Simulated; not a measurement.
# O3PbTi, r2SCAN with spin-orbit coupling: a self-consistent calculation at fixed positions

Program: an electronic-structure code (development build), plane waves with its own PAW datasets. The cell matches entry 1521255 of the Crystallography Open Database, at 1.000 times its volume per atom.

## Input

Lengths are in Å, energies in eV and positions fractional. Keys for the starting density, mixing and convergence are left out.

```yaml
crystal:
  lattice:
    - [3.9039, 0.0, 0.0]
    - [0.0, 3.9039, 0.0]
    - [0.0, 0.0, 4.1348]
  atoms:
    - { symbol: O, position: [0.5, 0.0, 0.613] }
    - { symbol: O, position: [0.0, 0.5, 0.613] }
    - { symbol: O, position: [0.5, 0.5, 0.1339] }
    - { symbol: Pb, position: [0.0, 0.0, 0.0] }
    - { symbol: Ti, position: [0.5, 0.5, 0.5281], spin: 1, spin_axis: [0.0, 0.0, 1.0] }
kpoints:
  mp_grid: { grid: [5, 5, 4], shift: [0.5, 0.5, 0.5] }
magnetization:
  noncollinear: true
  spin_orbit: true
scf:
  occupations: { method: fermi_dirac }
hamiltonian:
  pseudopotentials: { kind: paw_fr }
  xc: r2scan
basis:
  ecutwfc: 500
```

## Result

- Free energy: -16101.0857 eV per cell, -3220.2171 eV per atom (its zero depends on the PAW datasets)
- Energy extrapolated to zero smearing: -16101.0857 eV per cell
- Valence electrons: 44
- k-points at the start of the run: 14
- Spin: spinor wavefunctions, with every site's spin moment under 0.01 μB

Electrons near each atom are the smooth valence density's integral over a sphere (radii in Å: O 0.95, Pb 1.40, Ti 1.40). The spheres may overlap, only waves up to 11 Å⁻¹ are summed, and the values aren't ionic charges.

| Atom | Electrons |
|---|---|
| O 1 | 5.74 |
| O 2 | 5.74 |
| O 3 | 5.84 |
| Pb 4 | 11.83 |
| Ti 5 | 12.49 |

Long-wave Fourier components of the smooth valence density, as its integral over the cell times exp(-iG·r), in electrons:

| h k l | d, Å | Re | Im |
|---|---|---|---|
| 0 0 1 | 4.135 | -3.51 | 4.41 |
| 0 1 0 | 3.904 | -4.33 | 0.00 |
| 1 0 0 | 3.904 | -4.33 | 0.00 |
| 0 1 1 | 2.839 | 10.9 | 2.02 |
| 0 1 -1 | 2.839 | 10.9 | -2.02 |
| 1 0 1 | 2.839 | 10.9 | 2.02 |
| 1 0 -1 | 2.839 | 10.9 | -2.02 |
| 1 1 0 | 2.760 | 9.23 | 0.00 |
| 1 -1 0 | 2.760 | 9.23 | 0.00 |
| 1 1 1 | 2.296 | 7.72 | -6.51 |
| 1 1 -1 | 2.296 | 7.72 | 6.51 |
| 1 -1 1 | 2.296 | 7.72 | -6.51 |
| 1 -1 -1 | 2.296 | 7.72 | 6.51 |
| 0 0 2 | 2.067 | 9.75 | -11.3 |

This state isn't known to be the ground state.
